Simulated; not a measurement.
# Rb2O6N2, Hartree-Fock: a self-consistent calculation at fixed positions

Program: an electronic-structure code (development build), plane waves with its own PAW datasets. The cell matches entry 2106532 of the Crystallography Open Database, at 1.013 times its volume per atom.

## Input

Lengths are in Å, energies in eV and positions fractional. Keys for the starting density, mixing and convergence are left out.

```yaml
crystal:
  lattice:
    - [5.691296, 0.0, 0.0]
    - [0.0, 5.203212, 0.0]
    - [0.0, 0.0, 4.81857]
  atoms:
    - { symbol: Rb, position: [0.0, 0.5, 0.6] }
    - { symbol: Rb, position: [0.5, 0.0, 0.4] }
    - { symbol: O, position: [0.0, 0.0, 0.26] }
    - { symbol: O, position: [0.5, 0.5, 0.74] }
    - { symbol: O, position: [0.19, 0.0, 0.87] }
    - { symbol: O, position: [0.81, 0.0, 0.87] }
    - { symbol: O, position: [0.69, 0.5, 0.13] }
    - { symbol: O, position: [0.31, 0.5, 0.13] }
    - { symbol: "N", position: [0.0, 0.0, 0.0] }
    - { symbol: "N", position: [0.5, 0.5, 0.0] }
kpoints:
  mp_grid: { grid: [2, 2, 2], shift: [0, 0, 0] }
magnetization:
  spin_polarized: false
scf:
  occupations: { method: fermi_dirac }
hamiltonian:
  pseudopotentials: { kind: paw }
  xc: hf
basis:
  ecutwfc: 420
```

## Result

The hybrid ran on the mesh above. Its free energy and density were then corrected to a 3×4×4 mesh, by adding the change that a PBE run showed between the two meshes.

- Free energy: -10557.9821 eV per cell, -1055.7982 eV per atom (its zero depends on the PAW datasets)
- Valence electrons: 64
- k-points at the start of the run: 8
- Spin: not polarised

Electrons near each atom are the smooth valence density's integral over a sphere (radii in Å: Rb 1.40, O 0.95, N 1.02). The spheres may overlap, only waves up to 11 Å⁻¹ are summed, and the values aren't ionic charges.

| Atom | Electrons |
|---|---|
| Rb 1 | 7.47 |
| Rb 2 | 7.47 |
| O 3 | 6.08 |
| O 4 | 6.08 |
| O 5 | 6.08 |
| O 6 | 6.08 |
| O 7 | 6.08 |
| O 8 | 6.08 |
| N 9 | 6.67 |
| N 10 | 6.67 |

Long-wave Fourier components of the smooth valence density, as the integral over the cell of the density times exp(-iG·r), in electrons:

| h k l | d, Å | Re | Im |
|---|---|---|---|
| 0 0 1 | 4.819 | 11.4 | 0.00 |
| 1 1 0 | 3.840 | 13.6 | 0.00 |
| 1 -1 0 | 3.840 | 13.6 | 0.00 |
| 1 0 1 | 3.678 | 0.00 | 1.54 |
| 1 0 -1 | 3.678 | 0.00 | -1.54 |
| 0 1 1 | 3.535 | 0.00 | -1.45 |
| 0 1 -1 | 3.535 | 0.00 | 1.45 |
| 1 1 1 | 3.003 | 16.2 | 0.00 |
| 1 1 -1 | 3.003 | 16.2 | 0.00 |
| 1 -1 1 | 3.003 | 16.2 | 0.00 |
| 1 -1 -1 | 3.003 | 16.2 | 0.00 |
| 2 0 0 | 2.846 | 8.73 | 0.00 |
| 0 2 0 | 2.602 | 36.0 | 0.00 |
| 2 0 1 | 2.450 | -8.68 | 0.00 |

This state isn't known to be the ground state.
